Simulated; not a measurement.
# Cd5Lu2, r2SCAN: a self-consistent calculation at fixed positions

Program: an electronic-structure code (development build), plane waves with its own PAW datasets. The cell is a crystal's, with a point defect. It was generated, and needn't be a real material.

## Input

Lengths are in Å, energies in eV and positions fractional. Keys for the starting density, mixing and convergence are left out.

```yaml
crystal:
  lattice:
    - [3.639208, 5.385448, -0.138251]
    - [3.80522, -5.498153, 0.10386]
    - [0.02298, 0.109833, -4.931756]
  atoms:
    - { symbol: Cd, position: [0.31575, 0.131207, 0.732005] }
    - { symbol: Cd, position: [0.137975, 0.296828, 0.260512] }
    - { symbol: Cd, position: [0.887627, 0.674341, 0.702133] }
    - { symbol: Lu, position: [0.332289, 0.624242, 0.766121] }
    - { symbol: Lu, position: [0.634511, 0.372531, 0.242911] }
    - { symbol: Cd, position: [0.821141, 0.158934, 0.777496] }
    - { symbol: Cd, position: [0.189293, 0.838077, 0.232133] }
kpoints:
  mp_grid: { grid: [3, 3, 4], shift: [0.5, 0.5, 0.5] }
magnetization:
  spin_polarized: false
scf:
  occupations: { method: fermi_dirac, width: 0.0183 }
  lower_state_search: "off"
hamiltonian:
  pseudopotentials: { kind: paw }
  xc: r2scan
basis:
  ecutwfc: 500
```

## Result

- Free energy: -70828.2361 eV per cell, -10118.3194 eV per atom (its zero depends on the PAW datasets)
- Energy extrapolated to zero smearing: -70828.2351 eV per cell
- Valence electrons: 150
- k-points at the start of the run: 18
- Spin: not polarised

Electrons near each atom are the smooth valence density's integral over a sphere (radii in Å: Cd 1.40, Lu 1.40). The spheres may overlap, only waves up to 11 Å⁻¹ are summed, and the values aren't ionic charges.

| Atom | Electrons |
|---|---|
| Cd 1 | 18.75 |
| Cd 2 | 18.76 |
| Cd 3 | 18.75 |
| Lu 4 | 22.66 |
| Lu 5 | 22.65 |
| Cd 6 | 18.66 |
| Cd 7 | 18.73 |

Long-wave Fourier components of the smooth valence density, as its integral over the cell times exp(-iG·r), in electrons:

| h k l | d, Å | Re | Im |
|---|---|---|---|
| 0 1 0 | 6.231 | -13.5 | -14.6 |
| 1 0 0 | 6.055 | 6.68 | -21.6 |
| 1 -1 0 | 5.436 | -6.38 | -18.2 |
| 0 0 1 | 4.928 | -0.17 | 16.0 |
| 0 1 -1 | 3.897 | 19.8 | -9.93 |
| 1 0 1 | 3.886 | -7.42 | -1.67 |
| 0 1 1 | 3.833 | -16.4 | 6.20 |
| 1 0 -1 | 3.761 | 0.98 | -0.11 |
| 1 -1 1 | 3.735 | -26.5 | 5.77 |
| 1 1 0 | 3.721 | 25.0 | -1.52 |
| 1 -1 -1 | 3.572 | 15.6 | 8.12 |
| 1 -2 0 | 3.298 | -13.4 | 6.75 |
| 2 -1 0 | 3.219 | 14.7 | 1.98 |
| 0 2 0 | 3.115 | -32.8 | -17.4 |

This state isn't known to be the ground state.
